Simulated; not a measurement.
# Rb2O10Mo2C2, r2SCAN: a self-consistent calculation at fixed positions

Program: an electronic-structure code (development build), plane waves with its own PAW datasets. The cell is a known structure type with other elements put in, at an estimated volume. It was generated, and needn't be a real material.

## Input

Lengths are in Å, energies in eV and positions fractional. Keys for the starting density, mixing and convergence are left out.

```yaml
crystal:
  lattice:
    - [2.491604, 4.315585, 0.0]
    - [-2.491604, 4.315585, 0.0]
    - [0.0, 0.0, 10.180539]
  atoms:
    - { symbol: Rb, position: [0.0, 0.0, 0.0] }
    - { symbol: Rb, position: [0.0, 0.0, 0.5] }
    - { symbol: O, position: [0.3333, 0.3334, 0.435] }
    - { symbol: O, position: [0.6666, 0.6667, 0.935] }
    - { symbol: O, position: [0.3333, 0.3334, 0.065] }
    - { symbol: O, position: [0.6667, 0.6667, 0.565] }
    - { symbol: Mo, position: [0.3333, 0.3334, 0.25] }
    - { symbol: Mo, position: [0.6666, 0.6667, 0.75] }
    - { symbol: O, position: [0.811, 0.811, 0.25] }
    - { symbol: O, position: [0.189, 0.622, 0.75] }
    - { symbol: O, position: [0.378, 0.811, 0.25] }
    - { symbol: O, position: [0.189, 0.189, 0.75] }
    - { symbol: O, position: [0.811, 0.378, 0.25] }
    - { symbol: O, position: [0.622, 0.189, 0.75] }
    - { symbol: C, position: [0.6667, 0.6666, 0.25] }
    - { symbol: C, position: [0.3334, 0.3333, 0.75] }
kpoints:
  mp_grid: { grid: [4, 4, 2], shift: [0.0, 0.0, 0.5] }
magnetization:
  spin_polarized: false
scf:
  occupations: { method: fermi_dirac, width: 0.0123 }
  lower_state_search: "off"
hamiltonian:
  pseudopotentials: { kind: paw }
  xc: r2scan
basis:
  ecutwfc: 500
```

## Result

- Free energy: -22678.2103 eV per cell, -1417.3881 eV per atom (its zero depends on the PAW datasets)
- Energy extrapolated to zero smearing: -22678.2084 eV per cell
- Valence electrons: 114
- k-points at the start of the run: 16
- Spin: not polarised

Electrons near each atom are the smooth valence density's integral over a sphere (radii in Å: Rb 1.40, O 0.95, Mo 1.40, C 1.06). The spheres may overlap, only waves up to 11 Å⁻¹ are summed, and the values aren't ionic charges.

| Atom | Electrons |
|---|---|
| Rb 1 | 7.49 |
| Rb 2 | 7.49 |
| O 3 | 5.59 |
| O 4 | 5.59 |
| O 5 | 5.59 |
| O 6 | 5.59 |
| Mo 7 | 12.60 |
| Mo 8 | 12.60 |
| O 9 | 6.00 |
| O 10 | 6.00 |
| O 11 | 6.00 |
| O 12 | 6.00 |
| O 13 | 6.00 |
| O 14 | 6.00 |
| C 15 | 6.48 |
| C 16 | 6.48 |

Long-wave Fourier components of the smooth valence density, as its integral over the cell times exp(-iG·r), in electrons:

| h k l | d, Å | Re | Im |
|---|---|---|---|
| 0 0 2 | 5.090 | -31.7 | 0.00 |
| 1 1 0 | 4.316 | -11.0 | 0.00 |
| 0 1 0 | 4.316 | -11.0 | 0.01 |
| 1 0 0 | 4.316 | -11.0 | 0.00 |
| 1 1 1 | 3.973 | 7.17 | 0.00 |
| 1 1 -1 | 3.973 | -7.16 | 0.00 |
| 0 1 1 | 3.973 | -7.16 | 0.01 |
| 0 1 -1 | 3.973 | 7.16 | -0.01 |
| 1 0 1 | 3.973 | -7.16 | -0.01 |
| 1 0 -1 | 3.973 | 7.16 | 0.01 |
| 1 1 2 | 3.292 | 12.9 | 0.00 |
| 1 1 -2 | 3.292 | 12.9 | 0.00 |
| 0 1 2 | 3.292 | 12.9 | 0.00 |
| 0 1 -2 | 3.292 | 12.9 | 0.00 |

This state isn't known to be the ground state.
